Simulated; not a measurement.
# Zr4TlSb7, RPBE: a self-consistent calculation at fixed positions

Program: an electronic-structure code (development build), plane waves with its own PAW datasets. The cell is a crystal's, with a point defect. It was generated, and needn't be a real material.

## Input

Lengths are in Å, energies in eV and positions fractional. Keys for the starting density, mixing and convergence are left out.

```yaml
crystal:
  lattice:
    - [7.165242, -0.070696, 0.026592]
    - [-0.093835, 9.742868, 0.209151]
    - [0.014424, 0.085472, 3.963507]
  atoms:
    - { symbol: Zr, position: [0.221326, 0.836698, 0.220883] }
    - { symbol: Zr, position: [0.770725, 0.165226, 0.744924] }
    - { symbol: Zr, position: [0.732304, 0.661279, 0.213374] }
    - { symbol: Zr, position: [0.262232, 0.359057, 0.751436] }
    - { symbol: Tl, position: [0.097466, 0.144147, 0.257361] }
    - { symbol: Sb, position: [0.904155, 0.84673, 0.752617] }
    - { symbol: Sb, position: [0.588514, 0.354276, 0.280883] }
    - { symbol: Sb, position: [0.399225, 0.66162, 0.751737] }
    - { symbol: Sb, position: [0.134056, 0.546853, 0.217357] }
    - { symbol: Sb, position: [0.882334, 0.46865, 0.747944] }
    - { symbol: Sb, position: [0.626384, 0.953817, 0.207776] }
    - { symbol: Sb, position: [0.354091, 0.060139, 0.757209] }
kpoints:
  mp_grid: { grid: [3, 2, 5], shift: [0.5, 0.5, 0.5] }
magnetization:
  spin_polarized: false
scf:
  occupations: { method: fermi_dirac }
  lower_state_search: "off"
hamiltonian:
  pseudopotentials: { kind: paw }
  xc: rpbe
basis:
  ecutwfc: 420
```

## Result

- Free energy: -73677.0775 eV per cell, -6139.7565 eV per atom (its zero depends on the PAW datasets)
- Energy extrapolated to zero smearing: -73676.9960 eV per cell
- Valence electrons: 166
- k-points at the start of the run: 15
- Spin: not polarised

Electrons near each atom are the smooth valence density's integral over a sphere (radii in Å: Zr 1.40, Tl 1.40, Sb 1.40). The spheres may overlap, only waves up to 11 Å⁻¹ are summed, and the values aren't ionic charges.

| Atom | Electrons |
|---|---|
| Zr 1 | 10.09 |
| Zr 2 | 10.00 |
| Zr 3 | 10.10 |
| Zr 4 | 10.10 |
| Tl 5 | 11.51 |
| Sb 6 | 13.26 |
| Sb 7 | 13.22 |
| Sb 8 | 13.28 |
| Sb 9 | 13.42 |
| Sb 10 | 13.35 |
| Sb 11 | 13.26 |
| Sb 12 | 13.28 |

Long-wave Fourier components of the smooth valence density, as its integral over the cell times exp(-iG·r), in electrons:

| h k l | d, Å | Re | Im |
|---|---|---|---|
| 0 1 0 | 9.735 | -2.70 | 3.75 |
| 1 0 0 | 7.164 | 0.75 | -1.86 |
| 1 -1 0 | 5.825 | -6.80 | -1.40 |
| 1 1 0 | 5.716 | -7.12 | 3.62 |
| 0 2 0 | 4.867 | 10.5 | -0.48 |
| 1 -2 0 | 4.064 | 14.3 | -1.60 |
| 1 2 0 | 3.990 | -8.28 | -1.15 |
| 0 0 1 | 3.961 | 6.22 | 3.04 |
| 0 1 1 | 3.725 | 5.67 | 6.29 |
| 0 1 -1 | 3.615 | -1.78 | 5.84 |
| 2 0 0 | 3.582 | -16.5 | 0.86 |
| 1 0 1 | 3.478 | 2.22 | 2.54 |
| 1 0 -1 | 3.455 | -1.11 | -4.15 |
| 2 -1 0 | 3.383 | 9.95 | 0.05 |

This state isn't known to be the ground state.
